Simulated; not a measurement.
# VF6Cs2Tl, r2SCAN +U: a self-consistent calculation at fixed positions

Program: an electronic-structure code (development build), plane waves with its own PAW datasets. The cell is strained, with displaced atoms. It was generated, and needn't be a real material.

## Input

Lengths are in Å, energies in eV and positions fractional. Keys for the starting density, mixing and convergence are left out.

```yaml
crystal:
  lattice:
    - [-0.080195, 4.384251, 4.384454]
    - [4.723192, -0.303037, 4.607296]
    - [4.626075, 4.509976, -0.20592]
  atoms:
    - { symbol: V, position: [0.991201, 0.989693, 0.99668] }
    - { symbol: F, position: [0.793199, 0.218021, 0.166879] }
    - { symbol: F, position: [0.212097, 0.785637, 0.207005] }
    - { symbol: F, position: [0.199262, 0.791144, 0.78464] }
    - { symbol: F, position: [0.786662, 0.25203, 0.762781] }
    - { symbol: F, position: [0.217412, 0.219319, 0.749671] }
    - { symbol: F, position: [0.756565, 0.797725, 0.229657] }
    - { symbol: Cs, position: [0.251951, 0.248482, 0.229684] }
    - { symbol: Cs, position: [0.752955, 0.753045, 0.748067] }
    - { symbol: Tl, position: [0.511995, 0.518796, 0.488998] }
kpoints:
  mp_grid: { grid: [4, 3, 4], shift: [0.5, 0.0, 0.5] }
magnetization:
  spin_polarized: true
scf:
  occupations: { method: fermi_dirac, width: 0.0547 }
hamiltonian:
  pseudopotentials: { kind: paw }
  xc: r2scan
  hubbard:
    projectors: atomic
    sites: [{ species: V, l: d, u_eff: 3.41 }]
    double_counting: amf
basis:
  ecutwfc: 500
```

## Result

- Free energy: -30618.8950 eV per cell, -3061.8895 eV per atom (its zero depends on the PAW datasets)
- Energy extrapolated to zero smearing: -30618.8950 eV per cell
- Valence electrons: 86
- k-points at the start of the run: 24
- Spin: collinear
- Total spin moment of the cell: about 2.0 μB

Electrons near each atom are the smooth valence density's integral over a sphere (radii in Å: V 1.40, F 0.96, Cs 1.40, Tl 1.40). The spheres may overlap, only waves up to 11 Å⁻¹ are summed, and the values aren't ionic charges. The spin moments are the program's own, from other spheres that don't overlap.

| Atom | Electrons | Spin moment, μB |
|---|---|---|
| V 1 | 12.57 | 1.42 |
| F 2 | 6.75 | 0.03 |
| F 3 | 6.73 | 0.03 |
| F 4 | 6.74 | 0.03 |
| F 5 | 6.72 | 0.02 |
| F 6 | 6.71 | 0.02 |
| F 7 | 6.75 | 0.03 |
| Cs 8 | 6.68 | 0.00 |
| Cs 9 | 6.68 | 0.00 |
| Tl 10 | 11.18 | 0.00 |

Eigenvalues of the Hubbard occupation matrices (spin up; spin down):

- V 1 3d: 0.15 0.27 0.32 0.99 0.99; 0.12 0.14 0.17 0.31 0.35

Long-wave Fourier components of the smooth valence density, as its integral over the cell times exp(-iG·r), in electrons:

| h k l | d, Å | Re | Im |
|---|---|---|---|
| 0 1 0 | 5.594 | 8.30 | 1.40 |
| 0 0 1 | 5.443 | 9.02 | 0.62 |
| 1 0 0 | 5.239 | 9.00 | 1.54 |
| 1 1 1 | 5.121 | 11.4 | 3.47 |
| 0 1 1 | 4.712 | 24.1 | -1.78 |
| 1 1 0 | 4.584 | 22.2 | -2.28 |
| 1 0 1 | 4.581 | 22.6 | 3.11 |
| 0 1 -1 | 3.402 | 13.2 | 0.00 |
| 1 -1 0 | 3.349 | 14.2 | -0.14 |
| 1 2 1 | 3.287 | 14.4 | -2.87 |
| 1 0 -1 | 3.284 | 14.2 | -1.46 |
| 1 1 2 | 3.224 | 14.9 | 0.13 |
| 2 1 1 | 3.099 | 12.8 | 0.71 |
| 0 2 1 | 2.884 | -2.26 | 1.25 |

This state isn't known to be the ground state.
